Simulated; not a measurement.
# ZnWO6BaSr, PBE: a self-consistent calculation at fixed positions

Program: an electronic-structure code (development build), plane waves with its own PAW datasets. The cell is a crystal's, with a point defect. It was generated, and needn't be a real material.

## Input

Lengths are in Å, energies in eV and positions fractional. Keys for the starting density, mixing and convergence are left out.

```yaml
crystal:
  lattice:
    - [-0.00877, 3.873935, 3.985554]
    - [3.967912, -0.021154, 3.997938]
    - [3.947004, 3.865411, -0.000246]
  atoms:
    - { symbol: Zn, position: [0.521193, 0.503436, 0.437102] }
    - { symbol: W, position: [0.017103, 0.024287, 0.968348] }
    - { symbol: O, position: [0.702679, 0.287433, 0.291733] }
    - { symbol: O, position: [0.253925, 0.697717, 0.328968] }
    - { symbol: O, position: [0.274938, 0.725359, 0.709321] }
    - { symbol: O, position: [0.759061, 0.261019, 0.737589] }
    - { symbol: O, position: [0.234749, 0.3129, 0.741148] }
    - { symbol: O, position: [0.697033, 0.757965, 0.250377] }
    - { symbol: Ba, position: [0.273163, 0.230278, 0.232608] }
    - { symbol: Sr, position: [0.725937, 0.7404, 0.735522] }
kpoints:
  mp_grid: { grid: [4, 4, 4], shift: [0.5, 0.0, 0.0] }
magnetization:
  spin_polarized: false
scf:
  occupations: { method: gaussian, width: 0.2878 }
  lower_state_search: "off"
hamiltonian:
  pseudopotentials: { kind: paw }
  xc: pbe
basis:
  ecutwfc: 420
```

## Result

- Free energy: -26598.2763 eV per cell, -2659.8276 eV per atom (its zero depends on the PAW datasets)
- Energy extrapolated to zero smearing: -26598.2486 eV per cell
- Valence electrons: 82
- k-points at the start of the run: 32
- Spin: not polarised

Electrons near each atom are the smooth valence density's integral over a sphere (radii in Å: Zn 1.40, W 1.40, O 0.95, Ba 1.40, Sr 1.40). The spheres may overlap, only waves up to 11 Å⁻¹ are summed, and the values aren't ionic charges.

| Atom | Electrons |
|---|---|
| Zn 1 | 15.96 |
| W 2 | 12.37 |
| O 3 | 6.01 |
| O 4 | 5.89 |
| O 5 | 5.62 |
| O 6 | 5.72 |
| O 7 | 5.67 |
| O 8 | 5.74 |
| Ba 9 | 7.51 |
| Sr 10 | 8.08 |

Long-wave Fourier components of the smooth valence density, as its integral over the cell times exp(-iG·r), in electrons:

| h k l | d, Å | Re | Im |
|---|---|---|---|
| 0 1 0 | 4.575 | -5.60 | -0.25 |
| 1 0 0 | 4.556 | -5.19 | 0.53 |
| 0 0 1 | 4.543 | -5.29 | -0.65 |
| 1 1 1 | 4.542 | -4.05 | -3.40 |
| 1 1 0 | 3.992 | 17.4 | -3.73 |
| 0 1 1 | 3.962 | 17.7 | -0.66 |
| 1 0 1 | 3.880 | 17.7 | 7.54 |
| 1 2 1 | 2.816 | 14.3 | 4.28 |
| 1 0 -1 | 2.808 | 12.5 | -7.39 |
| 0 1 -1 | 2.787 | 13.9 | -6.40 |
| 1 -1 0 | 2.783 | 13.2 | 3.15 |
| 2 1 1 | 2.778 | 13.5 | 1.74 |
| 1 1 2 | 2.762 | 12.7 | 10.7 |
| 1 2 0 | 2.405 | -2.44 | -3.62 |

This state isn't known to be the ground state.
